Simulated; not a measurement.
# AgNiSe4In2, PBE: a self-consistent calculation at fixed positions

Program: an electronic-structure code (development build), plane waves with its own PAW datasets. The cell is a crystal's, with a point defect. It was generated, and needn't be a real material.

## Input

Lengths are in Å, energies in eV and positions fractional. Keys for the starting density, mixing and convergence are left out.

```yaml
crystal:
  lattice:
    - [-0.027387, 6.030468, 0.058723]
    - [5.927859, -0.027387, -0.115602]
    - [3.061143, 2.945202, -5.712818]
  atoms:
    - { symbol: Ag, position: [0.026641, 0.958742, 0.954926] }
    - { symbol: Ni, position: [0.673693, 0.257548, 0.495535] }
    - { symbol: Se, position: [0.359776, 0.337317, 0.796649] }
    - { symbol: Se, position: [0.60114, 0.12409, 0.269379] }
    - { symbol: Se, position: [0.784474, 0.918479, 0.786418] }
    - { symbol: Se, position: [0.141126, 0.620124, 0.215599] }
    - { symbol: In, position: [0.574323, 0.558409, 0.956268] }
    - { symbol: In, position: [0.250479, 0.739096, 0.497413] }
kpoints:
  mp_grid: { grid: [4, 4, 3], shift: [0.0, 0.0, 0.0] }
magnetization:
  spin_polarized: false
scf:
  occupations: { method: fermi_dirac }
  lower_state_search: "off"
hamiltonian:
  pseudopotentials: { kind: paw }
  xc: pbe
basis:
  ecutwfc: 420
```

## Result

- Free energy: -46500.4991 eV per cell, -5812.5624 eV per atom (its zero depends on the PAW datasets)
- Energy extrapolated to zero smearing: -46500.3932 eV per cell
- Valence electrons: 127
- k-points at the start of the run: 26
- Spin: not polarised

Electrons near each atom are the smooth valence density's integral over a sphere (radii in Å: Ag 1.40, Ni 1.38, Se 1.40, In 1.40). The spheres may overlap, only waves up to 11 Å⁻¹ are summed, and the values aren't ionic charges.

| Atom | Electrons |
|---|---|
| Ag 1 | 18.32 |
| Ni 2 | 17.46 |
| Se 3 | 15.08 |
| Se 4 | 15.16 |
| Se 5 | 15.73 |
| Se 6 | 15.09 |
| In 7 | 12.05 |
| In 8 | 11.41 |

Long-wave Fourier components of the smooth valence density, as its integral over the cell times exp(-iG·r), in electrons:

| h k l | d, Å | Re | Im |
|---|---|---|---|
| 0 0 1 | 5.680 | 7.79 | 6.35 |
| 1 0 0 | 5.369 | -9.01 | 6.21 |
| 0 1 1 | 5.339 | 6.40 | 21.6 |
| 1 0 1 | 5.284 | 9.83 | -6.23 |
| 0 1 0 | 5.171 | 9.23 | -3.16 |
| 1 -1 0 | 4.244 | -3.67 | -6.62 |
| 1 1 1 | 4.208 | -1.16 | -6.13 |
| 1 -1 -1 | 3.470 | 50.6 | -45.9 |
| 1 1 2 | 3.404 | 38.0 | -32.1 |
| 1 1 0 | 3.359 | 32.0 | 47.1 |
| 1 -1 1 | 3.334 | 38.7 | 49.8 |
| 0 1 2 | 3.248 | 4.28 | 12.5 |
| 1 0 -1 | 3.235 | 17.9 | -5.24 |
| 1 0 2 | 3.179 | -1.89 | -0.61 |

This state isn't known to be the ground state.
